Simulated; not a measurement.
# MnNiO2, a composed functional: a self-consistent calculation at fixed positions

Program: an electronic-structure code (development build), plane waves with its own PAW datasets. The cell is a known structure type with other elements put in, then strained and with its atoms displaced. It was generated, and needn't be a real material.

## Input

Lengths are in Å, energies in eV and positions fractional. Keys for the starting density, mixing and convergence are left out.

```yaml
crystal:
  lattice:
    - [3.011024, -0.01378, 0.012723]
    - [-1.517446, 2.572489, -0.004175]
    - [0.03163, -1.705698, 5.542583]
  atoms:
    - { symbol: Mn, position: [0.480829, 0.012172, 0.498326], spin: 4.5 }
    - { symbol: Ni, position: [0.995407, 0.992612, 0.999835], spin: -2.0 }
    - { symbol: O, position: [0.109024, 0.215565, 0.343203] }
    - { symbol: O, position: [0.888647, 0.789254, 0.678209] }
kpoints:
  mp_grid: { grid: [7, 7, 3], shift: [0, 0, 0] }
magnetization:
  spin_polarized: true
scf:
  occupations: { method: fermi_dirac }
hamiltonian:
  pseudopotentials: { kind: paw }
  xc:
    exchange: pbe
    correlation: pbe
    exx: [{ coeff: 0.154, omega: 1.014 }, { coeff: 0.045 }]
basis:
  ecutwfc: 420
```

## Result

- Free energy: -10871.2110 eV per cell, -2717.8028 eV per atom (its zero depends on the PAW datasets)
- Energy extrapolated to zero smearing: -10871.1917 eV per cell
- Valence electrons: 45
- k-points at the start of the run: 74
- Spin: collinear
- Total spin moment of the cell: about 3.0 μB

Electrons near each atom are the smooth valence density's integral over a sphere (radii in Å: Mn 1.40, Ni 1.38, O 0.95). The spheres may overlap, only waves up to 11 Å⁻¹ are summed, and the values aren't ionic charges. The spin moments are the program's own, from other spheres that don't overlap.

| Atom | Electrons | Spin moment, μB |
|---|---|---|
| Mn 1 | 15.41 | 3.16 |
| Ni 2 | 17.93 | -0.80 |
| O 3 | 5.82 | 0.02 |
| O 4 | 5.80 | -0.02 |

Long-wave Fourier components of the smooth valence density, as its integral over the cell times exp(-iG·r), in electrons:

| h k l | d, Å | Re | Im |
|---|---|---|---|
| 0 0 1 | 5.544 | -2.15 | 0.26 |
| 0 0 2 | 2.772 | 18.7 | 0.81 |
| 1 -1 0 | 2.573 | 9.75 | -1.89 |
| 1 0 0 | 2.559 | 9.38 | -0.71 |
| 0 1 -1 | 2.535 | 8.97 | 1.67 |
| 1 -1 1 | 2.493 | 22.1 | 1.61 |
| 1 0 -1 | 2.464 | 22.4 | 1.43 |
| 0 1 0 | 2.453 | 22.8 | -0.15 |
| 1 0 1 | 2.204 | 13.1 | 1.81 |
| 1 -1 -1 | 2.203 | 13.1 | 0.76 |
| 0 1 -2 | 2.182 | 12.9 | -1.08 |
| 1 -1 2 | 2.058 | -2.55 | -1.18 |
| 1 0 -2 | 2.034 | -2.70 | -1.30 |
| 0 1 1 | 2.033 | -2.88 | 1.50 |

This state isn't known to be the ground state.
